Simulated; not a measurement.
# Ge4Te4, PBE: a self-consistent calculation at fixed positions

Program: an electronic-structure code (development build), plane waves with its own PAW datasets. The cell is strained, with displaced atoms. It was generated, and needn't be a real material.

## Input

Lengths are in Å, energies in eV and positions fractional. Keys for the starting density, mixing and convergence are left out.

```yaml
crystal:
  lattice:
    - [7.485164, 0.0403, 0.07014]
    - [0.021465, 3.783616, -0.007343]
    - [0.054235, -0.01066, 5.677221]
  atoms:
    - { symbol: Ge, position: [0.104595, 0.190608, 0.881921] }
    - { symbol: Ge, position: [0.426147, 0.747846, 0.311228] }
    - { symbol: Ge, position: [0.538298, 0.206746, 0.704849] }
    - { symbol: Ge, position: [0.958009, 0.71802, 0.147778] }
    - { symbol: Te, position: [0.15648, 0.244382, 0.38765] }
    - { symbol: Te, position: [0.329814, 0.699406, 0.860941] }
    - { symbol: Te, position: [0.686909, 0.231684, 0.104449] }
    - { symbol: Te, position: [0.806176, 0.779195, 0.637694] }
kpoints:
  mp_grid: { grid: [3, 5, 3], shift: [0.0, 0.5, 0.5] }
magnetization:
  spin_polarized: false
scf:
  occupations: { method: fermi_dirac }
  lower_state_search: "off"
hamiltonian:
  pseudopotentials: { kind: paw }
  xc: pbe
basis:
  ecutwfc: 420
```

## Result

- Free energy: -45095.3881 eV per cell, -5636.9235 eV per atom (its zero depends on the PAW datasets)
- Energy extrapolated to zero smearing: -45095.3394 eV per cell
- Valence electrons: 120
- k-points at the start of the run: 23
- Spin: not polarised

Electrons near each atom are the smooth valence density's integral over a sphere (radii in Å: Ge 1.40, Te 1.40). The spheres may overlap, only waves up to 11 Å⁻¹ are summed, and the values aren't ionic charges.

| Atom | Electrons |
|---|---|
| Ge 1 | 13.17 |
| Ge 2 | 12.85 |
| Ge 3 | 13.19 |
| Ge 4 | 12.99 |
| Te 5 | 14.23 |
| Te 6 | 14.52 |
| Te 7 | 14.24 |
| Te 8 | 14.18 |

Long-wave Fourier components of the smooth valence density, as the integral over the cell of the density times exp(-iG·r), in electrons:

| h k l | d, Å | Re | Im |
|---|---|---|---|
| 1 0 0 | 7.484 | -0.91 | -5.01 |
| 0 0 1 | 5.676 | 8.67 | 2.49 |
| 1 0 1 | 4.564 | 4.48 | -6.63 |
| 1 0 -1 | 4.482 | 5.53 | 6.85 |
| 0 1 0 | 3.783 | 4.78 | 0.20 |
| 2 0 0 | 3.742 | 1.62 | -2.99 |
| 1 1 0 | 3.392 | -1.19 | 2.90 |
| 1 -1 0 | 3.361 | 1.96 | 3.64 |
| 0 1 -1 | 3.154 | -7.33 | -7.37 |
| 2 0 1 | 3.152 | 2.13 | -8.53 |
| 0 1 1 | 3.143 | 3.95 | 2.24 |
| 2 0 -1 | 3.097 | 0.15 | 1.94 |
| 1 1 1 | 2.918 | 9.83 | 0.51 |
| 1 -1 1 | 2.908 | -10.9 | 3.41 |

This state isn't known to be the ground state.
